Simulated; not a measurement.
# SrAu5, r2SCAN: a self-consistent calculation at fixed positions

Program: an electronic-structure code (development build), plane waves with its own PAW datasets. The cell is strained, with displaced atoms. It was generated, and needn't be a real material.

## Input

Lengths are in Å, energies in eV and positions fractional. Keys for the starting density, mixing and convergence are left out.

```yaml
crystal:
  lattice:
    - [2.794942, 4.811699, -0.003096]
    - [-2.790583, 4.809183, -0.046501]
    - [0.035606, -0.02349, 4.56649]
  atoms:
    - { symbol: Sr, position: [0.985025, 0.993961, 0.007063] }
    - { symbol: Au, position: [0.335922, 0.324916, 0.99308] }
    - { symbol: Au, position: [0.657998, 0.6575, 0.006608] }
    - { symbol: Au, position: [0.509866, 0.490496, 0.496266] }
    - { symbol: Au, position: [0.525175, 0.991745, 0.481123] }
    - { symbol: Au, position: [0.99429, 0.497846, 0.508153] }
kpoints:
  mp_grid: { grid: [4, 4, 4], shift: [0.0, 0.0, 0.5] }
magnetization:
  spin_polarized: false
scf:
  occupations: { method: fermi_dirac }
  lower_state_search: "off"
hamiltonian:
  pseudopotentials: { kind: paw }
  xc: r2scan
basis:
  ecutwfc: 500
```

## Result

- Free energy: -69375.2294 eV per cell, -11562.5382 eV per atom (its zero depends on the PAW datasets)
- Energy extrapolated to zero smearing: -69375.1857 eV per cell
- Valence electrons: 105
- k-points at the start of the run: 32
- Spin: not polarised

Electrons near each atom are the smooth valence density's integral over a sphere (radii in Å: Sr 1.40, Au 1.40). The spheres may overlap, only waves up to 11 Å⁻¹ are summed, and the values aren't ionic charges.

| Atom | Electrons |
|---|---|
| Sr 1 | 8.01 |
| Au 2 | 17.95 |
| Au 3 | 17.99 |
| Au 4 | 17.98 |
| Au 5 | 17.98 |
| Au 6 | 17.96 |

Long-wave Fourier components of the smooth valence density, as the integral over the cell of the density times exp(-iG·r), in electrons:

| h k l | d, Å | Re | Im |
|---|---|---|---|
| 1 0 0 | 4.832 | -25.1 | 4.34 |
| 0 1 0 | 4.828 | -24.3 | -0.95 |
| 1 1 0 | 4.810 | -23.2 | 0.71 |
| 0 0 1 | 4.566 | -8.37 | -1.65 |
| 0 1 -1 | 3.349 | 4.18 | 1.84 |
| 1 0 1 | 3.333 | 5.27 | -0.80 |
| 1 1 -1 | 3.329 | 6.52 | -1.14 |
| 1 0 -1 | 3.305 | 2.89 | -5.24 |
| 1 1 1 | 3.295 | 5.00 | -0.66 |
| 0 1 1 | 3.287 | 6.11 | -2.28 |
| 1 -1 0 | 2.792 | 15.2 | 0.17 |
| 2 1 0 | 2.782 | 14.4 | -0.11 |
| 1 2 0 | 2.780 | 14.8 | 4.18 |
| 2 0 0 | 2.416 | 22.5 | -3.07 |

This state isn't known to be the ground state.
